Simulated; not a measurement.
# Cu9N3, a composed functional: a self-consistent calculation at fixed positions

Program: an electronic-structure code (development build), plane waves with its own PAW datasets. The cell is a slab in vacuum. It was generated, and needn't be a real material.

## Input

Lengths are in Å, energies in eV and positions fractional. Keys for the starting density, mixing and convergence are left out.

```yaml
crystal:
  lattice:
    - [3.780823, 0.0, 0.0]
    - [0.078927, -3.634041, 0.0]
    - [0.0, 0.0, 26.29610933]
  atoms:
    - { symbol: Cu, position: [0.997726, 0.438152, 0.38976832] }
    - { symbol: Cu, position: [0.951376, 0.402615, 0.53331963] }
    - { symbol: Cu, position: [0.917426, 0.340892, 0.67675827] }
    - { symbol: Cu, position: [0.487256, 0.95394, 0.38905504] }
    - { symbol: Cu, position: [0.446954, 0.891587, 0.53283515] }
    - { symbol: Cu, position: [0.359075, 0.84224, 0.67383494] }
    - { symbol: Cu, position: [0.996403, 0.983658, 0.32324174] }
    - { symbol: Cu, position: [0.966997, 0.92345, 0.45995058] }
    - { symbol: Cu, position: [0.908991, 0.862616, 0.6044431] }
    - { symbol: "N", position: [0.953696, 0.953992, 0.39096261] }
    - { symbol: "N", position: [0.902238, 0.876465, 0.53601415] }
    - { symbol: "N", position: [0.915181, 0.792856, 0.67637173] }
kpoints:
  mp_grid: { grid: [5, 5, 1], shift: [0.5, 0.5, 0.0] }
magnetization:
  spin_polarized: false
scf:
  occupations: { method: gaussian, width: 0.1359 }
  lower_state_search: "off"
hamiltonian:
  pseudopotentials: { kind: paw }
  xc: { exchange: r2scan, correlation: pbe }
efield:
  axis: 3
  dipole_correction: true
  amplitude: 0.2
basis:
  ecutwfc: 500
```

## Result

- Free energy: -60822.9379 eV per cell, -5068.5782 eV per atom (its zero depends on the PAW datasets)
- Energy extrapolated to zero smearing: -60822.9208 eV per cell
- Valence electrons: 186
- k-points at the start of the run: 13
- Spin: not polarised

Electrons near each atom are the smooth valence density's integral over a sphere (radii in Å: Cu 1.40, N 1.02). The spheres may overlap, only waves up to 11 Å⁻¹ are summed, and the values aren't ionic charges.

| Atom | Electrons |
|---|---|
| Cu 1 | 19.48 |
| Cu 2 | 19.47 |
| Cu 3 | 19.49 |
| Cu 4 | 19.26 |
| Cu 5 | 19.26 |
| Cu 6 | 19.22 |
| Cu 7 | 18.73 |
| Cu 8 | 19.07 |
| Cu 9 | 19.29 |
| N 10 | 5.44 |
| N 11 | 5.39 |
| N 12 | 5.35 |

Long-wave Fourier components of the smooth valence density, as its integral over the cell times exp(-iG·r), in electrons:

| h k l | d, Å | Re | Im |
|---|---|---|---|
| 0 0 1 | 26.296 | -136 | 9.62 |
| 0 0 2 | 13.148 | 31.1 | -3.92 |
| 0 0 3 | 8.765 | 39.3 | -10.7 |
| 0 0 4 | 6.574 | -33.5 | 11.9 |
| 0 0 5 | 5.259 | -11.4 | 11.8 |
| 0 0 6 | 4.383 | 32.1 | -44.8 |
| 1 0 0 | 3.780 | 58.9 | 11.7 |
| 0 0 7 | 3.757 | -10.2 | 58.5 |
| 1 0 1 | 3.741 | -44.1 | -15.5 |
| 1 0 -1 | 3.741 | -39.3 | -5.76 |
| 0 1 0 | 3.634 | 46.9 | 27.6 |
| 1 0 2 | 3.633 | 11.5 | 11.3 |
| 1 0 -2 | 3.633 | 1.66 | 3.71 |
| 0 1 1 | 3.600 | -42.3 | -34.5 |

This state isn't known to be the ground state.
